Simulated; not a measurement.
# Ga2V8Se16, a composed functional: a self-consistent calculation at fixed positions

Program: an electronic-structure code (development build), plane waves with its own PAW datasets. The cell is strained, with displaced atoms. It was generated, and needn't be a real material.

## Input

Lengths are in Å, energies in eV and positions fractional. Keys for the starting density, mixing and convergence are left out.

```yaml
crystal:
  lattice:
    - [-5.164452, -0.00826, 5.15455]
    - [5.141646, -0.010757, 5.131743]
    - [-0.002497, 10.323647, -0.019018]
  atoms:
    - { symbol: Ga, position: [0.997817, 0.000697, 0.0027] }
    - { symbol: Ga, position: [0.491066, 0.510362, 0.499261] }
    - { symbol: V, position: [0.998533, 0.210995, 0.60688] }
    - { symbol: V, position: [0.488709, 0.697131, 0.105239] }
    - { symbol: V, position: [0.288564, 0.504472, 0.902355] }
    - { symbol: V, position: [0.780742, 0.993858, 0.385896] }
    - { symbol: V, position: [0.206887, 0.009885, 0.388979] }
    - { symbol: V, position: [0.694846, 0.485006, 0.901726] }
    - { symbol: V, position: [0.000285, 0.784825, 0.604267] }
    - { symbol: V, position: [0.50082, 0.286318, 0.109806] }
    - { symbol: Se, position: [0.000291, 0.730717, 0.366481] }
    - { symbol: Se, position: [0.504785, 0.245541, 0.869812] }
    - { symbol: Se, position: [0.265813, 0.001225, 0.630213] }
    - { symbol: Se, position: [0.764587, 0.526506, 0.128149] }
    - { symbol: Se, position: [0.238051, 0.489785, 0.14574] }
    - { symbol: Se, position: [0.740717, 0.992314, 0.633227] }
    - { symbol: Se, position: [0.995971, 0.254356, 0.361525] }
    - { symbol: Se, position: [0.504983, 0.756244, 0.863203] }
    - { symbol: Se, position: [0.998397, 0.730401, 0.872385] }
    - { symbol: Se, position: [0.499767, 0.229067, 0.370705] }
    - { symbol: Se, position: [0.276418, 0.009178, 0.133842] }
    - { symbol: Se, position: [0.771757, 0.508107, 0.643716] }
    - { symbol: Se, position: [0.222619, 0.499335, 0.637845] }
    - { symbol: Se, position: [0.734641, 0.014178, 0.139503] }
    - { symbol: Se, position: [0.003338, 0.264654, 0.864025] }
    - { symbol: Se, position: [0.494647, 0.772156, 0.369757] }
kpoints:
  mp_grid: { grid: [3, 3, 2], shift: [0.0, 0.5, 0.5] }
magnetization:
  spin_polarized: false
scf:
  occupations: { method: cold, width: 0.1166 }
  lower_state_search: "off"
hamiltonian:
  pseudopotentials: { kind: paw }
  xc: { exchange: r2scan, correlation: pbesol }
basis:
  ecutwfc: 500
```

## Result

- Free energy: -118721.8074 eV per cell, -4566.2234 eV per atom (its zero depends on the PAW datasets)
- Energy extrapolated to zero smearing: -118721.8044 eV per cell
- Valence electrons: 386
- k-points at the start of the run: 9
- Spin: not polarised

Electrons near each atom are the smooth valence density's integral over a sphere (radii in Å: Ga 1.40, V 1.40, Se 1.40). The spheres may overlap, only waves up to 11 Å⁻¹ are summed, and the values aren't ionic charges.

| Atom | Electrons |
|---|---|
| Ga 1 | 12.21 |
| Ga 2 | 12.14 |
| V 3 | 12.02 |
| V 4 | 12.11 |
| V 5 | 12.07 |
| V 6 | 12.08 |
| V 7 | 12.10 |
| V 8 | 12.29 |
| V 9 | 12.07 |
| V 10 | 12.10 |
| Se 11 | 15.12 |
| Se 12 | 15.27 |
| Se 13 | 15.10 |
| Se 14 | 15.18 |
| Se 15 | 15.17 |
| Se 16 | 15.13 |
| Se 17 | 15.18 |
| Se 18 | 15.14 |
| Se 19 | 15.10 |
| Se 20 | 15.13 |
| Se 21 | 15.15 |
| Se 22 | 15.11 |
| Se 23 | 15.15 |
| Se 24 | 15.17 |
| Se 25 | 15.13 |
| Se 26 | 15.17 |

Long-wave Fourier components of the smooth valence density, as its integral over the cell times exp(-iG·r), in electrons:

| h k l | d, Å | Re | Im |
|---|---|---|---|
| 0 0 1 | 10.324 | 1.11 | -2.47 |
| 1 0 0 | 7.297 | -0.54 | -0.53 |
| 0 1 0 | 7.264 | -1.29 | -0.14 |
| 1 0 -1 | 5.965 | -21.1 | -20.7 |
| 1 0 1 | 5.952 | -24.9 | 24.4 |
| 0 1 -1 | 5.949 | -23.6 | 22.0 |
| 0 1 1 | 5.933 | -27.2 | -27.2 |
| 0 0 2 | 5.162 | 16.3 | 0.22 |
| 1 -1 0 | 5.153 | 25.4 | 1.64 |
| 1 1 0 | 5.143 | 19.9 | 1.94 |
| 1 -1 1 | 4.612 | 3.80 | -3.47 |
| 1 1 -1 | 4.610 | 1.39 | -0.98 |
| 1 -1 -1 | 4.610 | 2.27 | -2.59 |
| 1 1 1 | 4.597 | 7.02 | 1.55 |

This state isn't known to be the ground state.
